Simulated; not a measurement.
# Lu2O6B2, a composed functional: a self-consistent calculation at fixed positions

Program: an electronic-structure code (development build), plane waves with its own PAW datasets. The cell is a known structure type with other elements put in, at an estimated volume, with no exact symmetry. It was generated, and needn't be a real material.

## Input

Lengths are in Å, energies in eV and positions fractional. Keys for the starting density, mixing and convergence are left out.

```yaml
crystal:
  lattice:
    - [2.39997075, 4.12285039, 0.0946488]
    - [-2.51906585, 4.19160913, 0.00384971]
    - [-2.37954141, 1.48264217, 5.26865776]
  atoms:
    - { symbol: Lu, position: [0.009757, 0.003517, 0.993329] }
    - { symbol: Lu, position: [0.489312, 0.996331, 0.499883] }
    - { symbol: O, position: [0.989649, 0.771102, 0.747746] }
    - { symbol: O, position: [0.240474, 0.220377, 0.754194] }
    - { symbol: O, position: [0.520153, 0.499093, 0.752511] }
    - { symbol: O, position: [0.016776, 0.230274, 0.252317] }
    - { symbol: O, position: [0.758883, 0.754905, 0.261788] }
    - { symbol: O, position: [0.485793, 0.490546, 0.241993] }
    - { symbol: B, position: [0.258606, 0.500906, 0.73404] }
    - { symbol: B, position: [0.733789, 0.511779, 0.244321] }
kpoints:
  mp_grid: { grid: [5, 5, 4], shift: [0.0, 0.0, 0.0] }
magnetization:
  spin_polarized: false
scf:
  occupations: { method: methfessel_paxton, width: 0.0499 }
  lower_state_search: "off"
hamiltonian:
  pseudopotentials: { kind: paw }
  xc: { exchange: { slater: 0.48, pbe: 0.52 }, correlation: lyp }
basis:
  ecutwfc: 420
```

## Result

- Free energy: -32801.3279 eV per cell, -3280.1328 eV per atom (its zero depends on the PAW datasets)
- Energy extrapolated to zero smearing: -32801.3279 eV per cell
- Valence electrons: 92
- k-points at the start of the run: 51
- Spin: not polarised

Electrons near each atom are the smooth valence density's integral over a sphere (radii in Å: Lu 1.40, O 0.95, B 1.15). The spheres may overlap, only waves up to 11 Å⁻¹ are summed, and the values aren't ionic charges.

| Atom | Electrons |
|---|---|
| Lu 1 | 23.14 |
| Lu 2 | 23.07 |
| O 3 | 5.91 |
| O 4 | 5.96 |
| O 5 | 6.03 |
| O 6 | 5.91 |
| O 7 | 5.98 |
| O 8 | 6.03 |
| B 9 | 6.07 |
| B 10 | 6.46 |

Long-wave Fourier components of the smooth valence density, as the integral over the cell of the density times exp(-iG·r), in electrons:

| h k l | d, Å | Re | Im |
|---|---|---|---|
| 0 0 1 | 5.294 | -0.20 | 0.85 |
| 0 1 1 | 4.116 | -0.46 | 0.24 |
| 1 0 0 | 4.085 | 0.43 | -2.55 |
| 1 1 0 | 3.996 | 0.68 | -4.11 |
| 0 1 0 | 3.804 | 27.6 | -0.11 |
| 1 1 1 | 3.719 | 28.5 | 1.18 |
| 1 0 -1 | 3.631 | 26.1 | -1.16 |
| 1 0 1 | 2.944 | 43.1 | 0.59 |
| 0 1 2 | 2.883 | 42.3 | 2.25 |
| 1 1 -1 | 2.836 | 41.8 | -1.11 |
| 0 0 2 | 2.647 | 4.85 | 1.64 |
| 0 1 -1 | 2.577 | -0.08 | -2.44 |
| 1 1 2 | 2.554 | -0.07 | -1.95 |
| 1 0 -2 | 2.476 | 0.07 | -3.51 |

This state isn't known to be the ground state.
